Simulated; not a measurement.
# Cs4Y4Te12Zn4, a composed functional: a self-consistent calculation at fixed positions

Program: an electronic-structure code (development build), plane waves with its own PAW datasets. The cell is a crystal's, with a point defect. It was generated, and needn't be a real material.

## Input

Lengths are in Å, energies in eV and positions fractional. Keys for the starting density, mixing and convergence are left out.

```yaml
crystal:
  lattice:
    - [9.355113, 0.092905, 0.155147]
    - [2.25029, -8.184216, 0.116064]
    - [4.47223, 0.153828, -11.592418]
  atoms:
    - { symbol: Cs, position: [0.493356, 0.52159, 0.746818] }
    - { symbol: Cs, position: [0.006254, 0.507742, 0.74701] }
    - { symbol: Cs, position: [0.005367, 0.495025, 0.252595] }
    - { symbol: Cs, position: [0.501612, 0.501301, 0.251614] }
    - { symbol: "Y", position: [0.99461, 0.998007, 0.997477] }
    - { symbol: Te, position: [0.492727, 0.001435, 0.993532] }
    - { symbol: "Y", position: [0.246639, 0.99903, 0.502995] }
    - { symbol: "Y", position: [0.753566, 0.004413, 0.502301] }
    - { symbol: Zn, position: [0.359642, 0.06558, 0.74396] }
    - { symbol: Zn, position: [0.846914, 0.084835, 0.747347] }
    - { symbol: Zn, position: [0.15036, 0.910493, 0.249716] }
    - { symbol: Zn, position: [0.651899, 0.908633, 0.250006] }
    - { symbol: Te, position: [0.225252, 0.247524, 0.94129] }
    - { symbol: Te, position: [0.710507, 0.248595, 0.944576] }
    - { symbol: Te, position: [0.098646, 0.750939, 0.438418] }
    - { symbol: Te, position: [0.598385, 0.750707, 0.440797] }
    - { symbol: Te, position: [0.285236, 0.755291, 0.05289] }
    - { symbol: Te, position: [0.786314, 0.757525, 0.052338] }
    - { symbol: Te, position: [0.410771, 0.237828, 0.562557] }
    - { symbol: Te, position: [0.909501, 0.251935, 0.554053] }
    - { symbol: "Y", position: [0.150587, 0.874679, 0.751956] }
    - { symbol: Te, position: [0.644737, 0.886649, 0.742851] }
    - { symbol: Te, position: [0.344317, 0.110781, 0.25075] }
    - { symbol: Te, position: [0.846521, 0.10783, 0.246093] }
kpoints:
  mp_grid: { grid: [2, 3, 2], shift: [0.0, 0.0, 0.5] }
magnetization:
  spin_polarized: false
scf:
  occupations: { method: fermi_dirac, width: 0.1488 }
  lower_state_search: "off"
hamiltonian:
  pseudopotentials: { kind: paw }
  xc:
    exchange: { pbe: { weight: 1.0, kappa: 0.484, mu: 0.1519 } }
    correlation: pbe
basis:
  ecutwfc: 420
```

## Result

- Free energy: -133711.8138 eV per cell, -5571.3256 eV per atom (its zero depends on the PAW datasets)
- Energy extrapolated to zero smearing: -133711.3835 eV per cell
- Valence electrons: 320
- k-points at the start of the run: 6
- Spin: not polarised

Electrons near each atom are the smooth valence density's integral over a sphere (radii in Å: Cs 1.40, Y 1.40, Te 1.40, Zn 1.40). The spheres may overlap, only waves up to 11 Å⁻¹ are summed, and the values aren't ionic charges.

| Atom | Electrons |
|---|---|
| Cs 1 | 6.68 |
| Cs 2 | 6.67 |
| Cs 3 | 6.67 |
| Cs 4 | 6.67 |
| Y 5 | 8.83 |
| Te 6 | 13.86 |
| Y 7 | 8.81 |
| Y 8 | 8.75 |
| Zn 9 | 11.30 |
| Zn 10 | 11.19 |
| Zn 11 | 11.18 |
| Zn 12 | 11.17 |
| Te 13 | 14.06 |
| Te 14 | 14.08 |
| Te 15 | 14.18 |
| Te 16 | 14.16 |
| Te 17 | 14.10 |
| Te 18 | 14.12 |
| Te 19 | 14.18 |
| Te 20 | 14.15 |
| Y 21 | 8.94 |
| Te 22 | 14.13 |
| Te 23 | 14.08 |
| Te 24 | 14.15 |

Long-wave Fourier components of the smooth valence density, as its integral over the cell times exp(-iG·r), in electrons:

| h k l | d, Å | Re | Im |
|---|---|---|---|
| 0 0 1 | 11.663 | 4.17 | -3.55 |
| 1 0 0 | 8.512 | -9.78 | 2.98 |
| 1 0 1 | 8.352 | -9.14 | -6.87 |
| 0 1 0 | 8.205 | 96.2 | 0.58 |
| 1 1 0 | 6.807 | -10.1 | 1.42 |
| 0 1 -1 | 6.772 | -21.5 | 2.72 |
| 1 1 1 | 6.665 | -4.86 | -3.99 |
| 0 1 1 | 6.651 | 31.7 | -2.19 |
| 1 0 -1 | 5.979 | -2.19 | 5.13 |
| 0 0 2 | 5.832 | 3.79 | -0.41 |
| 1 0 2 | 5.816 | 0.44 | -2.56 |
| 1 1 -1 | 5.319 | -2.30 | 8.45 |
| 1 -1 0 | 5.290 | -7.51 | 4.41 |
| 1 -1 1 | 5.280 | -8.30 | -4.77 |

This state isn't known to be the ground state.
